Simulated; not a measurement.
# Eu4Ga4Ge4, PBE: a self-consistent calculation at fixed positions

Program: an electronic-structure code (development build), plane waves with its own PAW datasets. The cell is disordered. It was generated, and needn't be a real material.

## Input

Lengths are in Å, energies in eV and positions fractional. Keys for the starting density, mixing and convergence are left out.

```yaml
crystal:
  lattice:
    - [7.344854, 0.616733, -0.270293]
    - [-0.487566, 5.652427, -0.006594]
    - [0.749479, -0.11972, 6.773546]
  atoms:
    - { symbol: Eu, position: [0.592806, 0.147848, 0.521029] }
    - { symbol: Eu, position: [0.831583, 0.370364, 0.108688] }
    - { symbol: Eu, position: [0.275692, 0.171495, 0.012284] }
    - { symbol: Eu, position: [0.856857, 0.649992, 0.566827] }
    - { symbol: Ga, position: [0.542159, 0.531582, 0.852312] }
    - { symbol: Ga, position: [0.244154, 0.409962, 0.627217] }
    - { symbol: Ga, position: [0.472059, 0.598291, 0.293246] }
    - { symbol: Ga, position: [0.622983, 0.899358, 0.05016] }
    - { symbol: Ge, position: [0.261759, 0.854575, 0.614827] }
    - { symbol: Ge, position: [0.957477, 0.175384, 0.708628] }
    - { symbol: Ge, position: [0.968338, 0.835471, 0.955922] }
    - { symbol: Ge, position: [0.159473, 0.775589, 0.273356] }
kpoints:
  mp_grid: { grid: [3, 3, 3], shift: [0.5, 0.5, 0.5] }
magnetization:
  spin_polarized: false
scf:
  occupations: { method: fermi_dirac }
  lower_state_search: "off"
hamiltonian:
  pseudopotentials: { kind: paw }
  xc: pbe
basis:
  ecutwfc: 420
```

## Result

- Free energy: -67354.7620 eV per cell, -5612.8968 eV per atom (its zero depends on the PAW datasets)
- Energy extrapolated to zero smearing: -67353.1272 eV per cell
- Valence electrons: 176
- k-points at the start of the run: 14
- Spin: not polarised

Electrons near each atom are the smooth valence density's integral over a sphere (radii in Å: Eu 1.40, Ga 1.40, Ge 1.40). The spheres may overlap, only waves up to 11 Å⁻¹ are summed, and the values aren't ionic charges.

| Atom | Electrons |
|---|---|
| Eu 1 | 14.81 |
| Eu 2 | 14.83 |
| Eu 3 | 14.80 |
| Eu 4 | 14.83 |
| Ga 5 | 12.00 |
| Ga 6 | 12.05 |
| Ga 7 | 12.01 |
| Ga 8 | 12.07 |
| Ge 9 | 12.91 |
| Ge 10 | 13.01 |
| Ge 11 | 12.98 |
| Ge 12 | 12.96 |

Long-wave Fourier components of the smooth valence density, as its integral over the cell times exp(-iG·r), in electrons:

| h k l | d, Å | Re | Im |
|---|---|---|---|
| 1 0 0 | 7.357 | 1.29 | -2.03 |
| 0 0 1 | 6.796 | 2.60 | 12.2 |
| 0 1 0 | 5.671 | -2.52 | 8.75 |
| 1 0 1 | 5.180 | 4.53 | 18.7 |
| 1 0 -1 | 4.823 | 1.52 | -1.51 |
| 1 -1 0 | 4.492 | 3.03 | -11.9 |
| 1 1 0 | 4.491 | 12.0 | -2.85 |
| 0 1 -1 | 4.415 | -5.55 | -7.32 |
| 0 1 1 | 4.295 | 21.4 | -0.80 |
| 1 -1 1 | 3.866 | 17.7 | 18.9 |
| 1 1 1 | 3.784 | -6.46 | -18.6 |
| 1 1 -1 | 3.710 | -4.64 | -7.95 |
| 2 0 0 | 3.678 | -2.11 | 2.89 |
| 1 -1 -1 | 3.639 | 25.5 | -16.4 |

This state isn't known to be the ground state.
